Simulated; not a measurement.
# F6PdZn, r2SCAN +U with spin-orbit coupling: a self-consistent calculation at fixed positions

Program: an electronic-structure code (development build), plane waves with its own PAW datasets. The cell matches entry 1537400 of the Crystallography Open Database, at 0.980 times its volume per atom.

## Input

Lengths are in Å, energies in eV and positions fractional. Keys for the starting density, mixing and convergence are left out.

```yaml
crystal:
  lattice:
    - [2.458013, 4.257398, 0.0]
    - [-2.458013, 4.257398, 0.0]
    - [0.0, -2.838265, 4.53201]
  atoms:
    - { symbol: F, position: [0.244, 0.624, 0.775] }
    - { symbol: F, position: [0.907, 0.244, 0.775] }
    - { symbol: F, position: [0.624, 0.907, 0.775] }
    - { symbol: F, position: [0.756, 0.376, 0.225] }
    - { symbol: F, position: [0.093, 0.756, 0.225] }
    - { symbol: F, position: [0.376, 0.093, 0.225] }
    - { symbol: Pd, position: [0.0, 0.0, 0.0], spin: 1, spin_axis: [0.0, -0.53077, 0.84751] }
    - { symbol: Zn, position: [0.5, 0.5, 0.5] }
kpoints:
  mp_grid: { grid: [5, 5, 4], shift: [0.0, 0.0, 0.5] }
magnetization:
  noncollinear: true
  spin_orbit: true
scf:
  occupations: { method: gaussian, width: 0.0479 }
hamiltonian:
  pseudopotentials: { kind: paw_fr }
  xc: r2scan
  hubbard:
    projectors: all-electron-ortho-atomic
    sites: [{ species: Pd, l: d, u_eff: 2.1 }]
basis:
  ecutwfc: 500
```

## Result

- Free energy: -15156.2387 eV per cell, -1894.5298 eV per atom (its zero depends on the PAW datasets)
- Energy extrapolated to zero smearing: -15156.2387 eV per cell
- Valence electrons: 72
- k-points at the start of the run: 50
- Spin: spinor wavefunctions, with every site's spin moment under 0.01 μB

Electrons near each atom are the smooth valence density's integral over a sphere (radii in Å: F 0.96, Pd 1.40, Zn 1.40). The spheres may overlap, only waves up to 11 Å⁻¹ are summed, and the values aren't ionic charges.

| Atom | Electrons |
|---|---|
| F 1 | 6.79 |
| F 2 | 6.79 |
| F 3 | 6.79 |
| F 4 | 6.79 |
| F 5 | 6.79 |
| F 6 | 6.79 |
| Pd 7 | 18.97 |
| Zn 8 | 11.32 |

Eigenvalues of the Hubbard occupation matrices (spin and orbital together):

- Pd 7 4d: 0.46 0.46 0.46 0.46 0.98 0.98 0.98 0.98 0.98 0.98

Long-wave Fourier components of the smooth valence density, as its integral over the cell times exp(-iG·r), in electrons:

| h k l | d, Å | Re | Im |
|---|---|---|---|
| 0 0 1 | 4.532 | 10.4 | 0.00 |
| 0 1 0 | 4.063 | 6.05 | 0.00 |
| 1 0 0 | 4.063 | 6.05 | 0.00 |
| 1 1 -1 | 4.063 | 6.05 | 0.00 |
| 0 1 -1 | 3.608 | 25.0 | 0.00 |
| 1 0 -1 | 3.608 | 25.0 | 0.00 |
| 1 1 0 | 3.608 | 25.0 | 0.00 |
| 0 1 1 | 2.656 | 15.7 | 0.00 |
| 1 0 1 | 2.656 | 15.7 | 0.00 |
| 1 1 -2 | 2.656 | 15.7 | 0.00 |
| 1 -1 0 | 2.458 | 3.04 | 0.00 |
| 1 2 -1 | 2.458 | 3.04 | 0.00 |
| 2 1 -1 | 2.458 | 3.04 | 0.00 |
| 0 1 -2 | 2.292 | 0.90 | 0.00 |

This state isn't known to be the ground state.
